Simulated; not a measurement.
# TiNaS2, a composed functional: a self-consistent calculation at fixed positions

Program: an electronic-structure code (development build), plane waves with its own PAW datasets. The cell is strained, with displaced atoms. It was generated, and needn't be a real material.

## Input

Lengths are in Å, energies in eV and positions fractional. Keys for the starting density, mixing and convergence are left out.

```yaml
crystal:
  lattice:
    - [1.668723, 3.014266, 0.004449]
    - [-1.739385, 3.055062, 0.010016]
    - [-1.726838, 1.048464, 6.925245]
  atoms:
    - { symbol: Ti, position: [0.021237, 0.963385, 0.001326], spin: 1.0 }
    - { symbol: Na, position: [0.499588, 0.017962, 0.485092] }
    - { symbol: S, position: [0.279656, 0.444512, 0.836208] }
    - { symbol: S, position: [0.747081, 0.515707, 0.192801] }
kpoints:
  mp_grid: { grid: [4, 4, 2], shift: [0, 0, 0] }
magnetization:
  spin_polarized: true
scf:
  occupations: { method: fermi_dirac }
hamiltonian:
  pseudopotentials: { kind: paw }
  xc: { exchange: pbesol, correlation: pbesol, exx: { coeff: 0.083 } }
basis:
  ecutwfc: 420
```

## Result

The hybrid ran on the mesh above. Its free energy and density were then corrected to a 6×6×3 mesh, by adding the change that a PBEsol run showed between the two meshes.

- Free energy: -5731.7186 eV per cell, -1432.9297 eV per atom (its zero depends on the PAW datasets)
- Valence electrons: 33
- k-points at the start of the run: 20
- Spin: collinear
- Total spin moment of the cell: about 0.4 μB

Electrons near each atom are the smooth valence density's integral over a sphere (radii in Å: Ti 1.40, Na 1.40, S 1.32). The spheres may overlap, only waves up to 11 Å⁻¹ are summed, and the values aren't ionic charges. The spin moments are the program's own, from other spheres that don't overlap.

| Atom | Electrons | Spin moment, μB |
|---|---|---|
| Ti 1 | 11.47 | 0.24 |
| Na 2 | 8.26 | 0.00 |
| S 3 | 5.63 | 0.00 |
| S 4 | 5.54 | -0.01 |

Long-wave Fourier components of the smooth valence density, as its integral over the cell times exp(-iG·r), in electrons:

| h k l | d, Å | Re | Im |
|---|---|---|---|
| 0 0 1 | 6.920 | 6.99 | -1.29 |
| 0 0 2 | 3.460 | 10.8 | 1.95 |
| 1 1 0 | 3.000 | 0.01 | 1.42 |
| 0 1 1 | 2.973 | -0.76 | 1.70 |
| 1 1 1 | 2.916 | 8.86 | 0.79 |
| 1 0 0 | 2.912 | -0.03 | -0.93 |
| 0 1 0 | 2.879 | 8.55 | 0.27 |
| 1 0 -1 | 2.830 | 8.85 | -1.52 |
| 1 1 -1 | 2.614 | 15.9 | -0.12 |
| 0 1 2 | 2.604 | 15.6 | 1.64 |
| 1 0 1 | 2.559 | 15.6 | -0.88 |
| 1 1 2 | 2.455 | -2.39 | 0.37 |
| 0 1 -1 | 2.427 | -2.10 | 2.24 |
| 1 0 -2 | 2.401 | -2.28 | 0.17 |

This state isn't known to be the ground state.
